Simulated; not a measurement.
# Li4Cl8Cr2, r2SCAN: a self-consistent calculation at fixed positions

Program: an electronic-structure code (development build), plane waves with its own PAW datasets. The cell is a crystal's, with a point defect. It was generated, and needn't be a real material.

## Input

Lengths are in Å, energies in eV and positions fractional. Keys for the starting density, mixing and convergence are left out.

```yaml
crystal:
  lattice:
    - [-7.335055, 0.021847, -0.013017]
    - [3.376285, -3.718175, 5.004519]
    - [-3.358503, 3.708554, 4.985476]
  atoms:
    - { symbol: Li, position: [0.749007, 0.807739, 0.814954] }
    - { symbol: Cl, position: [0.235462, 0.185251, 0.193986] }
    - { symbol: Li, position: [0.982057, 0.492876, 0.511499] }
    - { symbol: Li, position: [0.515665, 0.521131, 0.492538] }
    - { symbol: Cr, position: [0.500341, 0.996978, 0.50009] }
    - { symbol: Cr, position: [0.999816, 0.493365, 0.016102] }
    - { symbol: Cl, position: [0.979383, 0.252427, 0.764653] }
    - { symbol: Cl, position: [0.498651, 0.760588, 0.25392] }
    - { symbol: Cl, position: [0.018257, 0.778363, 0.25001] }
    - { symbol: Cl, position: [0.519644, 0.253498, 0.72171] }
    - { symbol: Cl, position: [0.990923, 0.251612, 0.255812] }
    - { symbol: Cl, position: [0.497448, 0.281338, 0.284069] }
    - { symbol: Cl, position: [0.994922, 0.722919, 0.769919] }
    - { symbol: Li, position: [0.516207, 0.765983, 0.712598] }
kpoints:
  mp_grid: { grid: [4, 3, 3], shift: [0.5, 0.5, 0.5] }
magnetization:
  spin_polarized: false
scf:
  occupations: { method: fermi_dirac }
  lower_state_search: "off"
hamiltonian:
  pseudopotentials: { kind: paw }
  xc: r2scan
total_charge: -2
basis:
  ecutwfc: 500
```

## Result

- Free energy: -16246.3474 eV per cell, -1160.4534 eV per atom (its zero depends on the PAW datasets)
- Energy extrapolated to zero smearing: -16246.1367 eV per cell
- Valence electrons: 98
- k-points at the start of the run: 18
- Spin: not polarised

Electrons near each atom are the smooth valence density's integral over a sphere (radii in Å: Li 1.40, Cl 1.28, Cr 1.40). The spheres may overlap, only waves up to 11 Å⁻¹ are summed, and the values aren't ionic charges.

| Atom | Electrons |
|---|---|
| Li 1 | 2.96 |
| Cl 2 | 6.77 |
| Li 3 | 2.78 |
| Li 4 | 2.86 |
| Cr 5 | 13.21 |
| Cr 6 | 13.19 |
| Cl 7 | 6.30 |
| Cl 8 | 6.31 |
| Cl 9 | 6.32 |
| Cl 10 | 6.34 |
| Cl 11 | 6.64 |
| Cl 12 | 6.47 |
| Cl 13 | 6.38 |
| Li 14 | 2.91 |

Long-wave Fourier components of the smooth valence density, as its integral over the cell times exp(-iG·r), in electrons:

| h k l | d, Å | Re | Im |
|---|---|---|---|
| 0 1 0 | 5.955 | -2.50 | -6.50 |
| 0 0 1 | 5.944 | -3.97 | -7.77 |
| 1 -1 0 | 5.911 | -18.6 | -3.46 |
| 1 0 1 | 5.890 | 19.0 | 0.09 |
| 1 0 0 | 5.419 | 3.57 | -1.35 |
| 1 -1 1 | 5.012 | 3.27 | -3.72 |
| 0 1 1 | 4.995 | -21.0 | -1.18 |
| 0 1 -1 | 3.703 | -13.5 | 0.83 |
| 1 -1 -1 | 3.675 | 1.45 | 4.61 |
| 1 1 1 | 3.670 | -7.36 | -0.08 |
| 2 -1 1 | 3.656 | -25.8 | 0.85 |
| 1 -2 0 | 3.545 | 1.85 | 2.49 |
| 1 0 2 | 3.531 | -7.29 | 1.15 |
| 1 1 0 | 3.229 | -23.1 | -0.58 |

This state isn't known to be the ground state.
